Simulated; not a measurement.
# C2Tl2O4Pb2, PBE: a self-consistent calculation at fixed positions

Program: an electronic-structure code (development build), plane waves with its own PAW datasets. The cell is a known structure type with other elements put in, at an estimated volume. It was generated, and needn't be a real material.

## Input

Lengths are in Å, energies in eV and positions fractional. Keys for the starting density, mixing and convergence are left out.

```yaml
crystal:
  lattice:
    - [2.998606, 2.963427, 0.0]
    - [2.998606, -2.963427, 0.0]
    - [0.867224, 0.0, -9.47056]
  atoms:
    - { symbol: C, position: [0.633, 0.367, 0.5] }
    - { symbol: C, position: [0.367, 0.633, 0.5] }
    - { symbol: Tl, position: [0.273, 0.273, 0.8811] }
    - { symbol: Tl, position: [0.727, 0.727, 0.1189] }
    - { symbol: O, position: [0.788, 0.328, 0.6109] }
    - { symbol: O, position: [0.672, 0.212, 0.3891] }
    - { symbol: O, position: [0.212, 0.672, 0.3891] }
    - { symbol: O, position: [0.328, 0.788, 0.6109] }
    - { symbol: Pb, position: [0.7732, 0.7732, 0.777] }
    - { symbol: Pb, position: [0.2268, 0.2268, 0.223] }
kpoints:
  mp_grid: { grid: [4, 4, 2], shift: [0.5, 0.5, 0.5] }
magnetization:
  spin_polarized: false
scf:
  occupations: { method: fermi_dirac, width: 0.0335 }
  lower_state_search: "off"
hamiltonian:
  pseudopotentials: { kind: paw }
  xc: pbe
basis:
  ecutwfc: 420
```

## Result

- Free energy: -49468.7065 eV per cell, -4946.8707 eV per atom (its zero depends on the PAW datasets)
- Energy extrapolated to zero smearing: -49468.6983 eV per cell
- Valence electrons: 86
- k-points at the start of the run: 10
- Spin: not polarised

Electrons near each atom are the smooth valence density's integral over a sphere (radii in Å: C 1.06, Tl 1.40, O 0.95, Pb 1.40). The spheres may overlap, only waves up to 11 Å⁻¹ are summed, and the values aren't ionic charges.

| Atom | Electrons |
|---|---|
| C 1 | 5.42 |
| C 2 | 5.42 |
| Tl 3 | 11.31 |
| Tl 4 | 11.31 |
| O 5 | 5.91 |
| O 6 | 5.91 |
| O 7 | 5.91 |
| O 8 | 5.91 |
| Pb 9 | 11.93 |
| Pb 10 | 11.93 |

Long-wave Fourier components of the smooth valence density, as its integral over the cell times exp(-iG·r), in electrons:

| h k l | d, Å | Re | Im |
|---|---|---|---|
| 0 0 1 | 9.471 | -3.26 | 0.00 |
| 0 0 2 | 4.735 | -8.41 | 0.00 |
| 0 1 0 | 4.207 | -5.96 | 0.00 |
| 1 0 0 | 4.207 | -5.96 | 0.00 |
| 0 1 1 | 3.940 | -3.05 | 0.00 |
| 1 0 1 | 3.940 | -3.05 | 0.00 |
| 0 1 -1 | 3.756 | 10.7 | 0.00 |
| 1 0 -1 | 3.756 | 10.7 | 0.00 |
| 0 1 2 | 3.250 | 4.34 | 0.00 |
| 1 0 2 | 3.250 | 4.34 | 0.00 |
| 0 0 3 | 3.157 | -12.1 | 0.00 |
| 0 1 -2 | 3.049 | -15.0 | 0.00 |
| 1 0 -2 | 3.049 | -15.0 | 0.00 |
| 1 1 0 | 2.986 | -9.68 | 0.00 |

This state isn't known to be the ground state.
